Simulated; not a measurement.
# Tb2Si4Ag4, PBE: a self-consistent calculation at fixed positions

Program: an electronic-structure code (development build), plane waves with its own PAW datasets. The cell matches entry 1509718 of the Crystallography Open Database, at 1.048 times its volume per atom.

## Input

Lengths are in Å, energies in eV and positions fractional. Keys for the starting density, mixing and convergence are left out.

```yaml
crystal:
  lattice:
    - [-2.09709629, 2.09709629, 5.44469122]
    - [4.19419257, -4.19419257, 10.88938244]
    - [2.09709629, 2.09709629, -5.44469122]
  atoms:
    - { symbol: Tb, position: [0.0, 0.0, 0.0], spin: 6.0 }
    - { symbol: Tb, position: [0.0, 0.5, 0.0], spin: -6.0 }
    - { symbol: Si, position: [0.3963, 0.19815, 0.0] }
    - { symbol: Si, position: [0.3963, 0.69815, 0.0] }
    - { symbol: Si, position: [0.6037, 0.30185, 0.0] }
    - { symbol: Si, position: [0.6037, 0.80185, 0.0] }
    - { symbol: Ag, position: [0.75, 0.125, 0.5] }
    - { symbol: Ag, position: [0.75, 0.625, 0.5] }
    - { symbol: Ag, position: [0.25, 0.375, 0.5] }
    - { symbol: Ag, position: [0.25, 0.875, 0.5] }
kpoints:
  mp_grid: { grid: [5, 3, 6], shift: [0.0, 0.5, 0.0] }
magnetization:
  spin_polarized: true
scf:
  occupations: { method: fermi_dirac }
hamiltonian:
  pseudopotentials: { kind: paw }
  xc: pbe
basis:
  ecutwfc: 420
```

## Result

- Free energy: -52797.0606 eV per cell, -5279.7061 eV per atom (its zero depends on the PAW datasets)
- Energy extrapolated to zero smearing: -52796.8586 eV per cell
- Valence electrons: 130
- k-points at the start of the run: 46
- Spin: collinear
- Total spin moment of the cell: about 0.0 μB

Electrons near each atom are the smooth valence density's integral over a sphere (radii in Å: Tb 1.40, Si 1.40, Ag 1.40). The spheres may overlap, only waves up to 11 Å⁻¹ are summed, and the values aren't ionic charges. The spin moments are the program's own, from other spheres that don't overlap.

| Atom | Electrons | Spin moment, μB |
|---|---|---|
| Tb 1 | 16.68 | 5.79 |
| Tb 2 | 16.68 | -5.79 |
| Si 3 | 3.49 | 0.00 |
| Si 4 | 3.49 | 0.00 |
| Si 5 | 3.49 | 0.00 |
| Si 6 | 3.49 | 0.00 |
| Ag 7 | 18.20 | 0.00 |
| Ag 8 | 18.20 | 0.00 |
| Ag 9 | 18.20 | 0.00 |
| Ag 10 | 18.20 | 0.00 |

Long-wave Fourier components of the smooth valence density, as its integral over the cell times exp(-iG·r), in electrons:

| h k l | d, Å | Re | Im |
|---|---|---|---|
| 1 2 -1 | 5.445 | -31.7 | 0.00 |
| 0 2 -1 | 3.914 | 21.3 | 0.00 |
| 1 0 0 | 3.914 | 21.3 | 0.00 |
| 1 0 -1 | 3.914 | 21.3 | 0.00 |
| 0 2 0 | 3.914 | 21.3 | 0.00 |
| 0 0 1 | 2.966 | -23.2 | 0.00 |
| 1 -2 0 | 2.966 | -23.2 | 0.00 |
| 1 4 -2 | 2.745 | 22.5 | 0.00 |
| 2 2 -1 | 2.745 | 22.5 | 0.00 |
| 2 2 -2 | 2.745 | 22.5 | 0.00 |
| 1 4 -1 | 2.745 | 22.5 | 0.00 |
| 2 4 -2 | 2.722 | 65.3 | 0.00 |
| 1 2 -2 | 2.604 | 66.0 | 0.00 |
| 2 0 -1 | 2.604 | 66.0 | 0.00 |

This state isn't known to be the ground state. An open f shell has many self-consistent states, and a run often ends in a higher one.
